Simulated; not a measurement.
# CaCoO2, a composed functional +U: a self-consistent calculation at fixed positions

Program: an electronic-structure code (development build), plane waves with its own PAW datasets. The cell is a known structure type with other elements put in, at an estimated volume. It was generated, and needn't be a real material.

## Input

Lengths are in Å, energies in eV and positions fractional. Keys for the starting density, mixing and convergence are left out.

```yaml
crystal:
  lattice:
    - [3.831809, 0.0, 0.0]
    - [0.0, 3.831809, 0.0]
    - [0.0, 0.0, 3.33615]
  atoms:
    - { symbol: Ca, position: [0.5, 0.5, 0.5] }
    - { symbol: Co, position: [0.0, 0.0, 0.0] }
    - { symbol: O, position: [0.5, 0.0, 0.0] }
    - { symbol: O, position: [0.0, 0.5, 0.0] }
kpoints:
  mp_grid: { grid: [5, 5, 5], shift: [0.0, 0.0, 0.5] }
magnetization:
  spin_polarized: false
scf:
  occupations: { method: methfessel_paxton, width: 0.01 }
  lower_state_search: "off"
hamiltonian:
  pseudopotentials: { kind: paw }
  xc: { exchange: { b88: 0.16, pbe: 0.84 }, correlation: pbe }
  hubbard:
    projectors: all-electron-ortho-atomic
    sites: [{ species: Co, l: d, u_eff: 5.06 }]
basis:
  ecutwfc: 420
```

## Result

- Free energy: -8079.2885 eV per cell, -2019.8221 eV per atom (its zero depends on the PAW datasets)
- Energy extrapolated to zero smearing: -8079.2884 eV per cell
- Valence electrons: 39
- k-points at the start of the run: 18
- Spin: not polarised

Electrons near each atom are the smooth valence density's integral over a sphere (radii in Å: Ca 1.40, Co 1.39, O 0.95). The spheres may overlap, only waves up to 11 Å⁻¹ are summed, and the values aren't ionic charges.

| Atom | Electrons |
|---|---|
| Ca 1 | 8.51 |
| Co 2 | 17.26 |
| O 3 | 5.68 |
| O 4 | 5.68 |

Eigenvalues of the Hubbard occupation matrices (for one spin):

- Co 2 3d: 0.25 0.83 0.83 0.92 1.00

Long-wave Fourier components of the smooth valence density, as its integral over the cell times exp(-iG·r), in electrons:

| h k l | d, Å | Re | Im |
|---|---|---|---|
| 0 1 0 | 3.832 | 7.16 | 0.00 |
| 1 0 0 | 3.832 | 7.16 | 0.00 |
| 0 0 1 | 3.336 | 16.6 | 0.00 |
| 1 1 0 | 2.709 | 8.76 | 0.00 |
| 1 -1 0 | 2.709 | 8.76 | 0.00 |
| 0 1 1 | 2.516 | 16.1 | 0.00 |
| 0 1 -1 | 2.516 | 16.1 | 0.00 |
| 1 0 1 | 2.516 | 16.1 | 0.00 |
| 1 0 -1 | 2.516 | 16.1 | 0.00 |
| 1 1 1 | 2.103 | -0.30 | 0.00 |
| 1 1 -1 | 2.103 | -0.30 | 0.00 |
| 1 -1 1 | 2.103 | -0.30 | 0.00 |
| 1 -1 -1 | 2.103 | -0.30 | 0.00 |
| 0 2 0 | 1.916 | 18.3 | 0.00 |

A later search on this cell and these settings reached a state 6.5 meV per atom lower, so the state above isn't the ground state.
